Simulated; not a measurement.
# GdSi, a composed functional: a self-consistent calculation at fixed positions

Program: an electronic-structure code (development build), plane waves with its own PAW datasets. The cell is a known structure type with other elements put in, at an estimated volume. It was generated, and needn't be a real material.

## Input

Lengths are in Å, energies in eV and positions fractional. Keys for the starting density, mixing and convergence are left out.

```yaml
crystal:
  lattice:
    - [0.0, 2.82707, 2.82707]
    - [2.82707, 0.0, 2.82707]
    - [2.82707, 2.82707, 0.0]
  atoms:
    - { symbol: Gd, position: [0.0, 0.0, 0.0], spin: 7.0 }
    - { symbol: Si, position: [0.5, 0.5, 0.5] }
kpoints:
  mp_grid: { grid: [3, 3, 3], shift: [0, 0, 0] }
magnetization:
  spin_polarized: true
scf:
  occupations: { method: fermi_dirac }
hamiltonian:
  pseudopotentials: { kind: paw }
  xc:
    exchange: pbe
    correlation: pbe
    exx: { coeff: 0.351, omega: 0.282 }
basis:
  ecutwfc: 420
```

## Result

The hybrid ran on the mesh above. Its free energy and density were then corrected to a 6×6×6 mesh, by adding the change that a PBE run showed between the two meshes.

- Free energy: -9973.2578 eV per cell, -4986.6289 eV per atom (its zero depends on the PAW datasets)
- Valence electrons: 22
- k-points at the start of the run: 4
- Spin: collinear
- Total spin moment of the cell: about 7.0 μB

Electrons near each atom are the smooth valence density's integral over a sphere (radii in Å: Gd 1.40, Si 1.40). The spheres may overlap, only waves up to 11 Å⁻¹ are summed, and the values aren't ionic charges. The spin moments are the program's own, from other spheres that don't overlap.

| Atom | Electrons | Spin moment, μB |
|---|---|---|
| Gd 1 | 15.82 | 7.06 |
| Si 2 | 3.40 | -0.06 |

Long-wave Fourier components of the smooth valence density, as its integral over the cell times exp(-iG·r), in electrons:

| h k l | d, Å | Re | Im |
|---|---|---|---|
| 0 0 1 | 3.264 | 9.75 | 0.00 |
| 0 1 0 | 3.264 | 9.75 | 0.00 |
| 1 0 0 | 3.264 | 9.75 | 0.00 |
| 1 1 1 | 3.264 | 9.75 | 0.00 |
| 0 1 1 | 2.827 | 10.7 | 0.00 |
| 1 0 1 | 2.827 | 10.7 | 0.00 |
| 1 1 0 | 2.827 | 10.7 | 0.00 |
| 0 1 -1 | 1.999 | 6.50 | 0.00 |
| 1 0 -1 | 1.999 | 6.50 | 0.00 |
| 1 1 2 | 1.999 | 6.50 | 0.00 |
| 1 2 1 | 1.999 | 6.50 | 0.00 |
| 1 -1 0 | 1.999 | 6.50 | 0.00 |
| 2 1 1 | 1.999 | 6.50 | 0.00 |
| 0 1 2 | 1.705 | 5.07 | 0.00 |

This state isn't known to be the ground state.
